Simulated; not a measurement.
# Lu2As2O8, PBE: a self-consistent calculation at fixed positions

Program: an electronic-structure code (development build), plane waves with its own PAW datasets. The cell is disordered. It was generated, and needn't be a real material.

## Input

Lengths are in Å, energies in eV and positions fractional. Keys for the starting density, mixing and convergence are left out.

```yaml
crystal:
  lattice:
    - [5.189029, 0.843993, -0.273589]
    - [-0.083569, 5.666341, -0.725868]
    - [0.044026, -0.109858, 5.183057]
  atoms:
    - { symbol: Lu, position: [0.57761, 0.985522, 0.478285] }
    - { symbol: Lu, position: [0.048072, 0.628804, 0.775084] }
    - { symbol: As, position: [0.55254, 0.315742, 0.977181] }
    - { symbol: As, position: [0.558119, 0.495828, 0.540197] }
    - { symbol: O, position: [0.858148, 0.057645, 0.104033] }
    - { symbol: O, position: [0.967437, 0.284711, 0.381884] }
    - { symbol: O, position: [0.208669, 0.17564, 0.802271] }
    - { symbol: O, position: [0.368771, 0.639417, 0.203465] }
    - { symbol: O, position: [0.060733, 0.824059, 0.263686] }
    - { symbol: O, position: [0.193565, 0.086225, 0.157128] }
    - { symbol: O, position: [0.748074, 0.607341, 0.154164] }
    - { symbol: O, position: [0.474774, 0.787651, 0.945095] }
kpoints:
  mp_grid: { grid: [4, 3, 4], shift: [0.5, 0.5, 0.0] }
magnetization:
  spin_polarized: false
scf:
  occupations: { method: fermi_dirac }
  lower_state_search: "off"
hamiltonian:
  pseudopotentials: { kind: paw }
  xc: pbe
basis:
  ecutwfc: 420
```

## Result

- Free energy: -43695.1277 eV per cell, -3641.2606 eV per atom (its zero depends on the PAW datasets)
- Energy extrapolated to zero smearing: -43694.9945 eV per cell
- Valence electrons: 128
- k-points at the start of the run: 24
- Spin: not polarised

Electrons near each atom are the smooth valence density's integral over a sphere (radii in Å: Lu 1.40, As 1.40, O 0.95). The spheres may overlap, only waves up to 11 Å⁻¹ are summed, and the values aren't ionic charges.

| Atom | Electrons |
|---|---|
| Lu 1 | 22.66 |
| Lu 2 | 22.60 |
| As 3 | 13.98 |
| As 4 | 14.10 |
| O 5 | 5.44 |
| O 6 | 5.35 |
| O 7 | 5.42 |
| O 8 | 5.49 |
| O 9 | 5.38 |
| O 10 | 5.31 |
| O 11 | 5.46 |
| O 12 | 5.40 |

Long-wave Fourier components of the smooth valence density, as its integral over the cell times exp(-iG·r), in electrons:

| h k l | d, Å | Re | Im |
|---|---|---|---|
| 0 1 0 | 5.590 | -4.63 | 8.21 |
| 1 0 0 | 5.202 | -14.6 | 6.01 |
| 0 0 1 | 5.126 | -3.38 | 3.81 |
| 1 1 0 | 4.120 | -3.39 | 13.2 |
| 0 1 -1 | 4.079 | -3.96 | 15.5 |
| 1 0 -1 | 3.698 | 5.42 | -18.3 |
| 1 0 1 | 3.606 | 21.5 | -2.73 |
| 1 -1 0 | 3.558 | -11.9 | -8.33 |
| 0 1 1 | 3.535 | -13.8 | -20.6 |
| 1 1 -1 | 3.428 | 30.0 | 14.6 |
| 1 1 1 | 3.031 | -2.79 | -10.1 |
| 1 -1 1 | 3.029 | 20.4 | -26.0 |
| 1 -1 -1 | 2.827 | -2.14 | -3.24 |
| 0 2 0 | 2.795 | 11.1 | -16.8 |

This state isn't known to be the ground state.
